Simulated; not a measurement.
# CH4, PBE: a self-consistent calculation at fixed positions

Program: an electronic-structure code (development build), plane waves with its own PAW datasets. The system is an isolated atom, molecule or cluster in a periodic box.

## Input

Lengths are in Å, energies in eV and positions fractional. Keys for the starting density, mixing and convergence are left out.

```yaml
crystal:
  lattice:
    - [12.648441, 0.0, 0.0]
    - [0.0, 12.539774, 0.0]
    - [0.0, 0.0, 12.793274]
  atoms:
    - { symbol: C, position: [0.492254655, 0.499312492, 0.497917738] }
    - { symbol: H, position: [0.511448725, 0.554975482, 0.436206328] }
    - { symbol: H, position: [0.558798835, 0.448889179, 0.513471203] }
    - { symbol: H, position: [0.45284687, 0.514831311, 0.563793672] }
    - { symbol: H, position: [0.441201165, 0.445024518, 0.446439206] }
kpoints:
  mp_grid: { grid: [1, 1, 1], shift: [0.0, 0.0, 0.0] }
magnetization:
  spin_polarized: false
scf:
  occupations: { method: fixed }
  lower_state_search: "off"
hamiltonian:
  pseudopotentials: { kind: paw }
  xc: pbe
basis:
  ecutwfc: 420
```

## Result

- Free energy: -315.2437 eV per cell, -63.0487 eV per atom (its zero depends on the PAW datasets)
- Valence electrons: 8
- k-points at the start of the run: 1
- Spin: not polarised

Electrons near each atom are the smooth valence density's integral over a sphere (radii in Å: C 1.06, H 0.66). The spheres may overlap, only waves up to 11 Å⁻¹ are summed, and the values aren't ionic charges.

| Atom | Electrons |
|---|---|
| C 1 | 4.67 |
| H 2 | 0.88 |
| H 3 | 0.90 |
| H 4 | 0.99 |
| H 5 | 0.81 |

Long-wave Fourier components of the smooth valence density, as its integral over the cell times exp(-iG·r), in electrons:

| h k l | d, Å | Re | Im |
|---|---|---|---|
| 0 0 1 | 12.793 | -7.59 | -0.28 |
| 1 0 0 | 12.648 | -7.60 | -0.40 |
| 0 1 0 | 12.540 | -7.61 | -0.23 |
| 1 0 1 | 8.995 | 7.20 | 0.64 |
| 1 0 -1 | 8.995 | 7.24 | 0.09 |
| 0 1 1 | 8.955 | 7.23 | 0.47 |
| 0 1 -1 | 8.955 | 7.22 | -0.02 |
| 1 1 0 | 8.905 | 7.22 | 0.57 |
| 1 -1 0 | 8.905 | 7.25 | 0.20 |
| 1 1 1 | 7.309 | -6.86 | -0.72 |
| 1 1 -1 | 7.309 | -6.87 | -0.36 |
| 1 -1 1 | 7.309 | -6.86 | -0.45 |
| 1 -1 -1 | 7.309 | -6.90 | 0.14 |
| 0 0 2 | 6.397 | 6.49 | 0.49 |

This state isn't known to be the ground state.
